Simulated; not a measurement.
# Cu2As2O7, r2SCAN: a self-consistent calculation at fixed positions

Program: an electronic-structure code (development build), plane waves with its own PAW datasets. The cell is a slab in vacuum. It was generated, and needn't be a real material.

## Input

Lengths are in Å, energies in eV and positions fractional. Keys for the starting density, mixing and convergence are left out.

```yaml
crystal:
  lattice:
    - [5.599494, 0.0, 0.0]
    - [-1.969715, -6.330769, 0.0]
    - [0.0, 0.0, 20.10017865]
  atoms:
    - { symbol: Cu, position: [0.707221, 0.196084, 0.45880361] }
    - { symbol: Cu, position: [0.36128, 0.40397, 0.53812285] }
    - { symbol: As, position: [0.256971, 0.876386, 0.56072636] }
    - { symbol: As, position: [0.805263, 0.714087, 0.43544109] }
    - { symbol: O, position: [0.029208, 0.799031, 0.49865083] }
    - { symbol: O, position: [0.442591, 0.125512, 0.53074499] }
    - { symbol: O, position: [0.619869, 0.467041, 0.47039598] }
    - { symbol: O, position: [0.069955, 0.306689, 0.4379094] }
    - { symbol: O, position: [0.605245, 0.881248, 0.42288181] }
    - { symbol: O, position: [0.981498, 0.279259, 0.55970533] }
    - { symbol: O, position: [0.442074, 0.715938, 0.57711819] }
kpoints:
  mp_grid: { grid: [4, 3, 1], shift: [0.5, 0.0, 0.0] }
magnetization:
  spin_polarized: false
scf:
  occupations: { method: fermi_dirac }
  lower_state_search: "off"
hamiltonian:
  pseudopotentials: { kind: paw }
  xc: r2scan
efield:
  axis: 3
  dipole_correction: true
  amplitude: 0.231
basis:
  ecutwfc: 500
```

## Result

- Free energy: -26955.5071 eV per cell, -2450.5006 eV per atom (its zero depends on the PAW datasets)
- Energy extrapolated to zero smearing: -26955.3701 eV per cell
- Valence electrons: 110
- k-points at the start of the run: 6
- Spin: not polarised

Electrons near each atom are the smooth valence density's integral over a sphere (radii in Å: Cu 1.40, As 1.40, O 0.95). The spheres may overlap, only waves up to 11 Å⁻¹ are summed, and the values aren't ionic charges.

| Atom | Electrons |
|---|---|
| Cu 1 | 18.44 |
| Cu 2 | 18.41 |
| As 3 | 15.27 |
| As 4 | 14.96 |
| O 5 | 5.83 |
| O 6 | 5.70 |
| O 7 | 5.70 |
| O 8 | 5.30 |
| O 9 | 5.58 |
| O 10 | 5.27 |
| O 11 | 5.64 |

Long-wave Fourier components of the smooth valence density, as its integral over the cell times exp(-iG·r), in electrons:

| h k l | d, Å | Re | Im |
|---|---|---|---|
| 0 0 1 | 20.100 | -103 | -0.83 |
| 0 0 2 | 10.050 | 84.2 | 1.34 |
| 0 0 3 | 6.700 | -57.3 | -1.34 |
| 0 1 0 | 6.331 | -2.02 | -5.63 |
| 0 1 1 | 6.038 | 1.96 | 6.11 |
| 0 1 -1 | 6.038 | 2.75 | 7.39 |
| 0 1 2 | 5.357 | -2.40 | -8.35 |
| 0 1 -2 | 5.357 | -4.00 | -10.9 |
| 1 0 0 | 5.347 | -14.5 | 3.21 |
| 1 0 1 | 5.167 | 32.6 | -6.76 |
| 1 0 -1 | 5.167 | -5.13 | 0.97 |
| 0 0 4 | 5.025 | 28.0 | 0.82 |
| 1 -1 0 | 4.858 | -0.51 | -2.73 |
| 1 -1 1 | 4.722 | 0.30 | 2.58 |

This state isn't known to be the ground state.
